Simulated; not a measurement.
# Ge3Ca, PBE0: a self-consistent calculation at fixed positions

Program: an electronic-structure code (development build), plane waves with its own PAW datasets. The cell is a known structure type with other elements put in, at an estimated volume. It was generated, and needn't be a real material.

## Input

Lengths are in Å, energies in eV and positions fractional. Keys for the starting density, mixing and convergence are left out.

```yaml
crystal:
  lattice:
    - [4.270419, 0.0, 0.0]
    - [0.0, 4.270419, 0.0]
    - [0.0, 0.0, 4.270419]
  atoms:
    - { symbol: Ge, position: [0.0, 0.5, 0.5] }
    - { symbol: Ge, position: [0.5, 0.0, 0.5] }
    - { symbol: Ge, position: [0.5, 0.5, 0.0] }
    - { symbol: Ca, position: [0.0, 0.0, 0.0] }
kpoints:
  mp_grid: { grid: [3, 3, 3], shift: [0, 0, 0] }
magnetization:
  spin_polarized: false
scf:
  occupations: { method: cold, width: 0.1311 }
hamiltonian:
  pseudopotentials: { kind: paw }
  xc: pbe0
basis:
  ecutwfc: 420
```

## Result

The hybrid ran on the mesh above. Its free energy and density were then corrected to a 4×4×4 mesh, by adding the change that a PBE run showed between the two meshes.

- Free energy: -14705.6493 eV per cell, -3676.4123 eV per atom (its zero depends on the PAW datasets)
- Valence electrons: 52
- k-points at the start of the run: 4
- Spin: not polarised

Electrons near each atom are the smooth valence density's integral over a sphere (radii in Å: Ge 1.40, Ca 1.40). The spheres may overlap, only waves up to 11 Å⁻¹ are summed, and the values aren't ionic charges.

| Atom | Electrons |
|---|---|
| Ge 1 | 12.68 |
| Ge 2 | 12.68 |
| Ge 3 | 12.68 |
| Ca 4 | 8.52 |

Long-wave Fourier components of the smooth valence density, as the integral over the cell of the density times exp(-iG·r), in electrons:

| h k l | d, Å | Re | Im |
|---|---|---|---|
| 0 0 1 | 4.270 | -4.17 | 0.00 |
| 0 1 0 | 4.270 | -4.17 | 0.00 |
| 1 0 0 | 4.270 | -4.17 | 0.00 |
| 0 1 1 | 3.020 | -4.07 | 0.00 |
| 0 1 -1 | 3.020 | -4.07 | 0.00 |
| 1 0 1 | 3.020 | -4.07 | 0.00 |
| 1 0 -1 | 3.020 | -4.07 | 0.00 |
| 1 1 0 | 3.020 | -4.07 | 0.00 |
| 1 -1 0 | 3.020 | -4.07 | 0.00 |
| 1 1 1 | 2.466 | 30.1 | 0.00 |
| 1 1 -1 | 2.466 | 30.1 | 0.00 |
| 1 -1 1 | 2.466 | 30.1 | 0.00 |
| 1 -1 -1 | 2.466 | 30.1 | 0.00 |
| 0 0 2 | 2.135 | 26.9 | 0.00 |

This state isn't known to be the ground state.
